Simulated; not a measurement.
# Cd2Pr2, PBE: a self-consistent calculation at fixed positions

Program: an electronic-structure code (development build), plane waves with its own PAW datasets. The cell matches entry 9008812 of the Crystallography Open Database, at 1.049 times its volume per atom.

## Input

Lengths are in Å, energies in eV and positions fractional. Keys for the starting density, mixing and convergence are left out.

```yaml
crystal:
  lattice:
    - [3.88189829, 0.0, 0.0]
    - [0.0, 7.76379658, 0.0]
    - [0.0, 0.0, 3.88189829]
  atoms:
    - { symbol: Cd, position: [0.0, 0.0, 0.0] }
    - { symbol: Cd, position: [0.0, 0.5, 0.0] }
    - { symbol: Pr, position: [0.5, 0.25, 0.5], spin: 2.0 }
    - { symbol: Pr, position: [0.5, 0.75, 0.5], spin: 2.0 }
kpoints:
  mp_grid: { grid: [5, 3, 5], shift: [0.5, 0.0, 0.5] }
magnetization:
  spin_polarized: true
scf:
  occupations: { method: fermi_dirac }
hamiltonian:
  pseudopotentials: { kind: paw }
  xc: pbe
basis:
  ecutwfc: 420
```

## Result

- Free energy: -30379.2954 eV per cell, -7594.8238 eV per atom (its zero depends on the PAW datasets)
- Energy extrapolated to zero smearing: -30379.0766 eV per cell
- Valence electrons: 66
- k-points at the start of the run: 38 (the crystal's symmetry wasn't imposed)
- Spin: collinear
- Total spin moment of the cell: about 5.4 μB

Electrons near each atom are the smooth valence density's integral over a sphere (radii in Å: Cd 1.40, Pr 1.40). The spheres may overlap, only waves up to 11 Å⁻¹ are summed, and the values aren't ionic charges. The spin moments are the program's own, from other spheres that don't overlap.

| Atom | Electrons | Spin moment, μB |
|---|---|---|
| Cd 1 | 18.79 | 0.04 |
| Cd 2 | 18.79 | 0.04 |
| Pr 3 | 10.42 | 2.40 |
| Pr 4 | 10.42 | 2.40 |

Long-wave Fourier components of the smooth valence density, as its integral over the cell times exp(-iG·r), in electrons:

| h k l | d, Å | Re | Im |
|---|---|---|---|
| 0 0 1 | 3.882 | 16.1 | 0.00 |
| 0 2 0 | 3.882 | 16.1 | 0.00 |
| 1 0 0 | 3.882 | 16.1 | 0.00 |
| 0 2 1 | 2.745 | 35.0 | 0.00 |
| 0 2 -1 | 2.745 | 35.1 | 0.00 |
| 1 0 1 | 2.745 | 35.0 | 0.00 |
| 1 0 -1 | 2.745 | 35.0 | 0.00 |
| 1 2 0 | 2.745 | 35.1 | 0.00 |
| 1 -2 0 | 2.745 | 35.1 | 0.00 |
| 1 2 1 | 2.241 | 14.0 | 0.00 |
| 1 2 -1 | 2.241 | 14.0 | 0.00 |
| 1 -2 1 | 2.241 | 14.0 | 0.00 |
| 1 -2 -1 | 2.241 | 14.0 | 0.00 |
| 0 0 2 | 1.941 | 22.3 | 0.00 |

This state isn't known to be the ground state. An open f shell has many self-consistent states, and a run often ends in a higher one.
